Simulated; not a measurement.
# Zr6O6, a composed functional: a self-consistent calculation at fixed positions

Program: an electronic-structure code (development build), plane waves with its own PAW datasets. The cell is disordered. It was generated, and needn't be a real material.

## Input

Lengths are in Å, energies in eV and positions fractional. Keys for the starting density, mixing and convergence are left out.

```yaml
crystal:
  lattice:
    - [5.355544, -0.662376, 0.184808]
    - [-0.281998, 6.160554, 0.597671]
    - [0.500495, 1.03745, 5.099628]
  atoms:
    - { symbol: Zr, position: [0.981098, 0.240989, 0.508222] }
    - { symbol: Zr, position: [0.839552, 0.747457, 0.629072] }
    - { symbol: Zr, position: [0.146673, 0.704044, 0.16538] }
    - { symbol: Zr, position: [0.300767, 0.572805, 0.693302] }
    - { symbol: Zr, position: [0.443712, 0.066525, 0.572754] }
    - { symbol: Zr, position: [0.607182, 0.54026, 0.224266] }
    - { symbol: O, position: [0.635219, 0.914996, 0.934103] }
    - { symbol: O, position: [0.572108, 0.877133, 0.292319] }
    - { symbol: O, position: [0.841699, 0.311589, 0.109063] }
    - { symbol: O, position: [0.091773, 0.013982, 0.867969] }
    - { symbol: O, position: [0.114591, 0.032827, 0.253342] }
    - { symbol: O, position: [0.042717, 0.238896, 0.928492] }
kpoints:
  mp_grid: { grid: [4, 3, 4], shift: [0.5, 0.0, 0.5] }
magnetization:
  spin_polarized: false
scf:
  occupations: { method: cold, width: 0.0974 }
  lower_state_search: "off"
hamiltonian:
  pseudopotentials: { kind: paw }
  xc: { exchange: { rpbe: 0.52, pbe: 0.48 }, correlation: pbe }
basis:
  ecutwfc: 420
```

## Result

- Free energy: -28526.3920 eV per cell, -2377.1993 eV per atom (its zero depends on the PAW datasets)
- Energy extrapolated to zero smearing: -28526.3926 eV per cell
- Valence electrons: 108
- k-points at the start of the run: 24
- Spin: not polarised

Electrons near each atom are the smooth valence density's integral over a sphere (radii in Å: Zr 1.40, O 0.95). The spheres may overlap, only waves up to 11 Å⁻¹ are summed, and the values aren't ionic charges.

| Atom | Electrons |
|---|---|
| Zr 1 | 10.42 |
| Zr 2 | 10.24 |
| Zr 3 | 10.37 |
| Zr 4 | 10.45 |
| Zr 5 | 10.25 |
| Zr 6 | 10.40 |
| O 7 | 5.57 |
| O 8 | 5.61 |
| O 9 | 5.63 |
| O 10 | 5.73 |
| O 11 | 5.61 |
| O 12 | 5.69 |

Long-wave Fourier components of the smooth valence density, as its integral over the cell times exp(-iG·r), in electrons:

| h k l | d, Å | Re | Im |
|---|---|---|---|
| 0 1 0 | 5.811 | 6.28 | 6.62 |
| 1 0 0 | 5.258 | 9.22 | -1.64 |
| 0 0 1 | 4.944 | -4.59 | -2.84 |
| 0 1 1 | 4.520 | 0.56 | 6.34 |
| 1 -1 0 | 4.365 | 2.15 | 10.7 |
| 1 0 1 | 3.929 | 10.7 | 2.88 |
| 1 1 0 | 3.556 | 1.01 | -13.0 |
| 1 -1 -1 | 3.448 | 5.52 | -1.75 |
| 1 1 1 | 3.407 | -1.04 | -12.9 |
| 1 0 -1 | 3.345 | 0.40 | -1.64 |
| 0 1 -1 | 3.295 | -2.33 | -2.89 |
| 1 -1 1 | 3.121 | -6.65 | 6.15 |
| 0 2 1 | 2.933 | 6.06 | 7.39 |
| 0 2 0 | 2.906 | -0.44 | -7.46 |

This state isn't known to be the ground state.
